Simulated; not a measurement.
# La2NiO4, r2SCAN +U: a self-consistent calculation at fixed positions

Program: an electronic-structure code (development build), plane waves with its own PAW datasets. The cell matches entry 2002192 of the Crystallography Open Database, at 1.000 times its volume per atom.

## Input

Lengths are in Å, energies in eV and positions fractional. Keys for the starting density, mixing and convergence are left out.

```yaml
crystal:
  lattice:
    - [-1.93415042, 1.93415042, 6.32185737]
    - [1.93415042, -1.93415042, 6.32185737]
    - [1.93415042, 1.93415042, -6.32185737]
  atoms:
    - { symbol: La, position: [0.3614, 0.3614, 0.0] }
    - { symbol: La, position: [0.6386, 0.6386, 0.0] }
    - { symbol: Ni, position: [0.0, 0.0, 0.0] }
    - { symbol: O, position: [0.5, 0.0, 0.5] }
    - { symbol: O, position: [0.0, 0.5, 0.5] }
    - { symbol: O, position: [0.177, 0.177, 0.0] }
    - { symbol: O, position: [0.823, 0.823, 0.0] }
kpoints:
  mp_grid: { grid: [5, 5, 7], shift: [0.5, 0.5, 0.0] }
magnetization:
  spin_polarized: true
scf:
  occupations: { method: fermi_dirac }
hamiltonian:
  pseudopotentials: { kind: paw }
  xc: r2scan
  hubbard: { projectors: atomic, sites: [{ species: Ni, l: d, u_eff: 6.48 }] }
basis:
  ecutwfc: 500
```

## Result

- Free energy: -20657.8382 eV per cell, -2951.1197 eV per atom (its zero depends on the PAW datasets)
- Energy extrapolated to zero smearing: -20657.8364 eV per cell
- Valence electrons: 64
- k-points at the start of the run: 54
- Spin: collinear
- Total spin moment of the cell: about 2.0 μB

Electrons near each atom are the smooth valence density's integral over a sphere (radii in Å: La 1.40, Ni 1.38, O 0.95). The spheres may overlap, only waves up to 11 Å⁻¹ are summed, and the values aren't ionic charges. The spin moments are the program's own, from other spheres that don't overlap.

| Atom | Electrons | Spin moment, μB |
|---|---|---|
| La 1 | 8.19 | 0.00 |
| La 2 | 8.19 | 0.00 |
| Ni 3 | 18.15 | 1.71 |
| O 4 | 5.80 | 0.06 |
| O 5 | 5.80 | 0.06 |
| O 6 | 5.67 | 0.03 |
| O 7 | 5.67 | 0.03 |

Eigenvalues of the Hubbard occupation matrices (spin up; spin down):

- Ni 3 3d: 1.00 1.00 1.00 1.00 1.00; 0.14 0.23 0.99 0.99 1.00

Long-wave Fourier components of the smooth valence density, as its integral over the cell times exp(-iG·r), in electrons:

| h k l | d, Å | Re | Im |
|---|---|---|---|
| 1 1 -1 | 6.322 | 18.3 | 0.00 |
| 0 1 0 | 3.699 | 12.1 | 0.00 |
| 0 1 -1 | 3.699 | 12.1 | 0.00 |
| 1 0 0 | 3.699 | 12.1 | 0.00 |
| 1 0 -1 | 3.699 | 12.1 | 0.00 |
| 2 2 -2 | 3.161 | 12.6 | 0.00 |
| 2 1 -2 | 2.850 | 10.8 | 0.00 |
| 1 2 -2 | 2.850 | 10.8 | 0.00 |
| 1 2 -1 | 2.850 | 10.8 | 0.00 |
| 2 1 -1 | 2.850 | 10.8 | 0.00 |
| 0 0 1 | 2.735 | 19.7 | 0.00 |
| 1 -1 0 | 2.735 | 19.7 | 0.00 |
| 0 2 -1 | 2.510 | -1.60 | 0.00 |
| 1 1 0 | 2.510 | -1.60 | 0.00 |

This state isn't known to be the ground state.
